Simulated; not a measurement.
# Na2As4In2Cs4, PBE: a self-consistent calculation at fixed positions

Program: an electronic-structure code (development build), plane waves with its own PAW datasets. The cell is disordered. It was generated, and needn't be a real material.

## Input

Lengths are in Å, energies in eV and positions fractional. Keys for the starting density, mixing and convergence are left out.

```yaml
crystal:
  lattice:
    - [6.668993, 1.202564, 0.07294]
    - [0.442884, 7.647943, -0.619082]
    - [0.085334, -0.27488, 7.917252]
  atoms:
    - { symbol: Na, position: [0.396642, 0.637461, 0.119325] }
    - { symbol: Na, position: [0.192747, 0.688806, 0.474163] }
    - { symbol: As, position: [0.263478, 0.368805, 0.263704] }
    - { symbol: As, position: [0.195336, 0.711005, 0.825996] }
    - { symbol: As, position: [0.86345, 0.582629, 0.039711] }
    - { symbol: As, position: [0.35292, 0.98982, 0.517024] }
    - { symbol: In, position: [0.521417, 0.968461, 0.219183] }
    - { symbol: In, position: [0.749126, 0.270453, 0.964615] }
    - { symbol: Cs, position: [0.735894, 0.780082, 0.704724] }
    - { symbol: Cs, position: [0.254509, 0.142011, 0.901077] }
    - { symbol: Cs, position: [0.971716, 0.054043, 0.282816] }
    - { symbol: Cs, position: [0.549521, 0.33781, 0.587206] }
kpoints:
  mp_grid: { grid: [3, 3, 3], shift: [0.5, 0.5, 0.5] }
magnetization:
  spin_polarized: false
scf:
  occupations: { method: fermi_dirac }
  lower_state_search: "off"
hamiltonian:
  pseudopotentials: { kind: paw }
  xc: pbe
basis:
  ecutwfc: 420
```

## Result

- Free energy: -56274.3295 eV per cell, -4689.5275 eV per atom (its zero depends on the PAW datasets)
- Energy extrapolated to zero smearing: -56274.2352 eV per cell
- Valence electrons: 140
- k-points at the start of the run: 14
- Spin: not polarised

Electrons near each atom are the smooth valence density's integral over a sphere (radii in Å: Na 1.40, As 1.40, In 1.40, Cs 1.40). The spheres may overlap, only waves up to 11 Å⁻¹ are summed, and the values aren't ionic charges.

| Atom | Electrons |
|---|---|
| Na 1 | 8.39 |
| Na 2 | 8.42 |
| As 3 | 13.87 |
| As 4 | 13.84 |
| As 5 | 13.78 |
| As 6 | 14.07 |
| In 7 | 11.48 |
| In 8 | 11.42 |
| Cs 9 | 6.74 |
| Cs 10 | 6.76 |
| Cs 11 | 6.74 |
| Cs 12 | 6.74 |

Long-wave Fourier components of the smooth valence density, as its integral over the cell times exp(-iG·r), in electrons:

| h k l | d, Å | Re | Im |
|---|---|---|---|
| 0 0 1 | 7.863 | 12.8 | -11.5 |
| 0 1 0 | 7.420 | -0.68 | 8.87 |
| 1 0 0 | 6.585 | -11.5 | -23.9 |
| 0 1 -1 | 5.756 | -8.38 | -0.95 |
| 1 1 0 | 5.628 | -4.52 | 3.32 |
| 1 0 1 | 5.160 | 6.45 | 28.4 |
| 0 1 1 | 5.097 | -32.2 | -1.26 |
| 1 0 -1 | 4.944 | 18.0 | 14.4 |
| 1 1 -1 | 4.700 | 0.94 | -19.7 |
| 1 1 1 | 4.462 | 3.41 | 10.9 |
| 1 -1 0 | 4.434 | -24.4 | -9.75 |
| 1 -1 1 | 4.042 | 16.0 | -7.92 |
| 0 0 2 | 3.932 | 6.19 | -1.34 |
| 0 2 0 | 3.710 | -3.84 | -10.2 |

This state isn't known to be the ground state.
